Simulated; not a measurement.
# PO4Ga, r2SCAN: a self-consistent calculation at fixed positions

Program: an electronic-structure code (development build), plane waves with its own PAW datasets. The system is an isolated atom, molecule or cluster in a periodic box.

## Input

Lengths are in Å, energies in eV and positions fractional. Keys for the starting density, mixing and convergence are left out.

```yaml
crystal:
  lattice:
    - [10.699039, 0.0, 0.0]
    - [0.0, 11.131202, 0.0]
    - [0.0, 0.0, 11.675504]
  atoms:
    - { symbol: P, position: [0.459787638, 0.500495371, 0.410271003], spin: 0.3333 }
    - { symbol: O, position: [0.595768696, 0.504147866, 0.406870809], spin: 0.3333 }
    - { symbol: O, position: [0.419867949, 0.38592661, 0.346930373], spin: 0.3333 }
    - { symbol: O, position: [0.409186553, 0.497442588, 0.534270363], spin: 0.3333 }
    - { symbol: O, position: [0.408580904, 0.61407339, 0.350572243], spin: 0.3333 }
    - { symbol: Ga, position: [0.404231304, 0.590370522, 0.653069627], spin: 0.3333 }
kpoints:
  mp_grid: { grid: [1, 1, 1], shift: [0.0, 0.0, 0.0] }
magnetization:
  spin_polarized: true
scf:
  occupations: { method: gaussian, width: 0.0519 }
hamiltonian:
  pseudopotentials: { kind: paw }
  xc: r2scan
basis:
  ecutwfc: 500
```

## Result

- Free energy: -6818.7983 eV per cell, -1136.4664 eV per atom (its zero depends on the PAW datasets)
- Energy extrapolated to zero smearing: -6818.7983 eV per cell
- Valence electrons: 42
- k-points at the start of the run: 1
- Spin: collinear
- Total spin moment of the cell: about 2.0 μB

Electrons near each atom are the smooth valence density's integral over a sphere (radii in Å: P 1.39, O 0.95, Ga 1.40). The spheres may overlap, only waves up to 11 Å⁻¹ are summed, and the values aren't ionic charges. The spin moments are the program's own, from other spheres that don't overlap.

| Atom | Electrons | Spin moment, μB |
|---|---|---|
| P 1 | 10.12 | -0.02 |
| O 2 | 5.80 | 0.39 |
| O 3 | 5.66 | 0.52 |
| O 4 | 5.98 | 0.08 |
| O 5 | 5.67 | 0.47 |
| Ga 6 | 12.22 | 0.01 |

Long-wave Fourier components of the smooth valence density, as its integral over the cell times exp(-iG·r), in electrons:

| h k l | d, Å | Re | Im |
|---|---|---|---|
| 0 0 1 | 11.675 | -28.5 | -4.09 |
| 0 1 0 | 11.131 | -35.6 | 6.71 |
| 1 0 0 | 10.699 | -34.5 | -14.0 |
| 0 1 1 | 8.056 | 19.6 | -0.67 |
| 0 1 -1 | 8.056 | 30.0 | -6.82 |
| 1 0 1 | 7.888 | 26.1 | 12.2 |
| 1 0 -1 | 7.888 | 20.8 | 4.66 |
| 1 1 0 | 7.714 | 33.1 | 5.72 |
| 1 -1 0 | 7.714 | 25.6 | 16.2 |
| 1 1 1 | 6.436 | -21.1 | -3.89 |
| 1 1 -1 | 6.436 | -23.9 | -3.75 |
| 1 -1 1 | 6.436 | -25.6 | -15.3 |
| 1 -1 -1 | 6.436 | -11.2 | -4.01 |
| 0 0 2 | 5.838 | 1.12 | 5.99 |

This state isn't known to be the ground state.
